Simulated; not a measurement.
# Nb2S2Pb, r2SCAN: a self-consistent calculation at fixed positions

Program: an electronic-structure code (development build), plane waves with its own PAW datasets. The cell is a known structure type with other elements put in, at an estimated volume. It was generated, and needn't be a real material.

## Input

Lengths are in Å, energies in eV and positions fractional. Keys for the starting density, mixing and convergence are left out.

```yaml
crystal:
  lattice:
    - [0.0, 3.996563, 0.0]
    - [3.996563, 0.0, 0.0]
    - [1.998282, 1.998282, -6.729445]
  atoms:
    - { symbol: Nb, position: [0.75, 0.25, 0.5] }
    - { symbol: Nb, position: [0.25, 0.75, 0.5] }
    - { symbol: S, position: [0.36, 0.36, 0.28] }
    - { symbol: S, position: [0.64, 0.64, 0.72] }
    - { symbol: Pb, position: [0.0, 0.0, 0.0] }
kpoints:
  mp_grid: { grid: [5, 5, 3], shift: [0.0, 0.0, 0.0] }
magnetization:
  spin_polarized: false
scf:
  occupations: { method: fermi_dirac, width: 0.0203 }
  lower_state_search: "off"
hamiltonian:
  pseudopotentials: { kind: paw }
  xc: r2scan
basis:
  ecutwfc: 500
```

## Result

- Free energy: -22861.9697 eV per cell, -4572.3939 eV per atom (its zero depends on the PAW datasets)
- Energy extrapolated to zero smearing: -22861.9678 eV per cell
- Valence electrons: 52
- k-points at the start of the run: 24
- Spin: not polarised

Electrons near each atom are the smooth valence density's integral over a sphere (radii in Å: Nb 1.40, S 1.32, Pb 1.40). The spheres may overlap, only waves up to 11 Å⁻¹ are summed, and the values aren't ionic charges.

| Atom | Electrons |
|---|---|
| Nb 1 | 11.60 |
| Nb 2 | 11.60 |
| S 3 | 5.60 |
| S 4 | 5.60 |
| Pb 5 | 11.82 |

Long-wave Fourier components of the smooth valence density, as its integral over the cell times exp(-iG·r), in electrons:

| h k l | d, Å | Re | Im |
|---|---|---|---|
| 0 0 1 | 6.729 | -12.3 | 0.00 |
| 0 1 0 | 3.831 | 4.53 | 0.00 |
| 1 0 0 | 3.831 | 4.53 | 0.00 |
| 0 1 1 | 3.831 | 4.53 | 0.00 |
| 1 0 1 | 3.831 | 4.53 | 0.00 |
| 0 0 2 | 3.365 | 17.9 | 0.00 |
| 0 1 2 | 2.984 | 11.9 | 0.00 |
| 0 1 -1 | 2.984 | 11.9 | 0.00 |
| 1 0 2 | 2.984 | 11.9 | 0.00 |
| 1 0 -1 | 2.984 | 11.9 | 0.00 |
| 1 -1 0 | 2.826 | -0.83 | 0.00 |
| 1 1 1 | 2.826 | -0.80 | 0.00 |
| 1 -1 1 | 2.606 | 17.0 | 0.00 |
| 1 -1 -1 | 2.606 | 17.0 | 0.00 |

This state isn't known to be the ground state.
